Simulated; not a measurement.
# Yb2Ti2Ga6, PBE: a self-consistent calculation at fixed positions

Program: an electronic-structure code (development build), plane waves with its own PAW datasets. The cell is a known structure type with other elements put in, at an estimated volume. It was generated, and needn't be a real material.

## Input

Lengths are in Å, energies in eV and positions fractional. Keys for the starting density, mixing and convergence are left out.

```yaml
crystal:
  lattice:
    - [0.0, 4.23375903, 0.0]
    - [5.94531842, -2.11687951, 0.0]
    - [3.00997613, 0.0, -7.9096825]
  atoms:
    - { symbol: Yb, position: [0.0, 0.0, 0.5] }
    - { symbol: Yb, position: [0.0, 0.0, 0.0] }
    - { symbol: Ti, position: [0.3893, 0.7786, 0.8058] }
    - { symbol: Ti, position: [0.6107, 0.2214, 0.1942] }
    - { symbol: Ga, position: [0.7504, 0.5008, 0.875] }
    - { symbol: Ga, position: [0.2496, 0.4992, 0.125] }
    - { symbol: Ga, position: [0.25, 0.5, 0.6249] }
    - { symbol: Ga, position: [0.75, 0.5, 0.3751] }
    - { symbol: Ga, position: [0.389, 0.778, 0.3053] }
    - { symbol: Ga, position: [0.611, 0.222, 0.6947] }
kpoints:
  mp_grid: { grid: [5, 3, 3], shift: [0.0, 0.0, 0.0] }
magnetization:
  spin_polarized: true
scf:
  occupations: { method: fermi_dirac }
hamiltonian:
  pseudopotentials: { kind: paw }
  xc: pbe
basis:
  ecutwfc: 420
```

## Result

- Free energy: -55289.1413 eV per cell, -5528.9141 eV per atom (its zero depends on the PAW datasets)
- Energy extrapolated to zero smearing: -55288.9517 eV per cell
- Valence electrons: 150
- k-points at the start of the run: 23
- Spin: collinear, with every site's spin moment under 0.01 μB

Electrons near each atom are the smooth valence density's integral over a sphere (radii in Å: Yb 1.40, Ti 1.40, Ga 1.40). The spheres may overlap, only waves up to 11 Å⁻¹ are summed, and the values aren't ionic charges.

| Atom | Electrons |
|---|---|
| Yb 1 | 21.97 |
| Yb 2 | 21.96 |
| Ti 3 | 11.00 |
| Ti 4 | 11.00 |
| Ga 5 | 12.16 |
| Ga 6 | 12.16 |
| Ga 7 | 12.13 |
| Ga 8 | 12.13 |
| Ga 9 | 12.25 |
| Ga 10 | 12.25 |

Long-wave Fourier components of the smooth valence density, as its integral over the cell times exp(-iG·r), in electrons:

| h k l | d, Å | Re | Im |
|---|---|---|---|
| 0 0 1 | 7.910 | -0.73 | 0.00 |
| 0 1 1 | 5.574 | 2.24 | 0.00 |
| 0 1 0 | 5.557 | 3.74 | 0.00 |
| 1 0 0 | 3.956 | 8.26 | 0.00 |
| 1 -1 0 | 3.956 | 8.26 | 0.00 |
| 0 0 2 | 3.955 | 8.22 | 0.00 |
| 0 1 2 | 3.954 | 8.06 | 0.00 |
| 0 1 -1 | 3.936 | -3.01 | 0.00 |
| 1 0 1 | 3.733 | -1.14 | 0.00 |
| 1 -1 -1 | 3.733 | -1.14 | 0.00 |
| 1 -1 1 | 3.372 | 3.02 | 0.00 |
| 1 0 -1 | 3.372 | 3.02 | 0.00 |
| 1 0 2 | 2.993 | 29.0 | 0.00 |
| 1 -1 -2 | 2.993 | 29.0 | 0.00 |

This state isn't known to be the ground state.
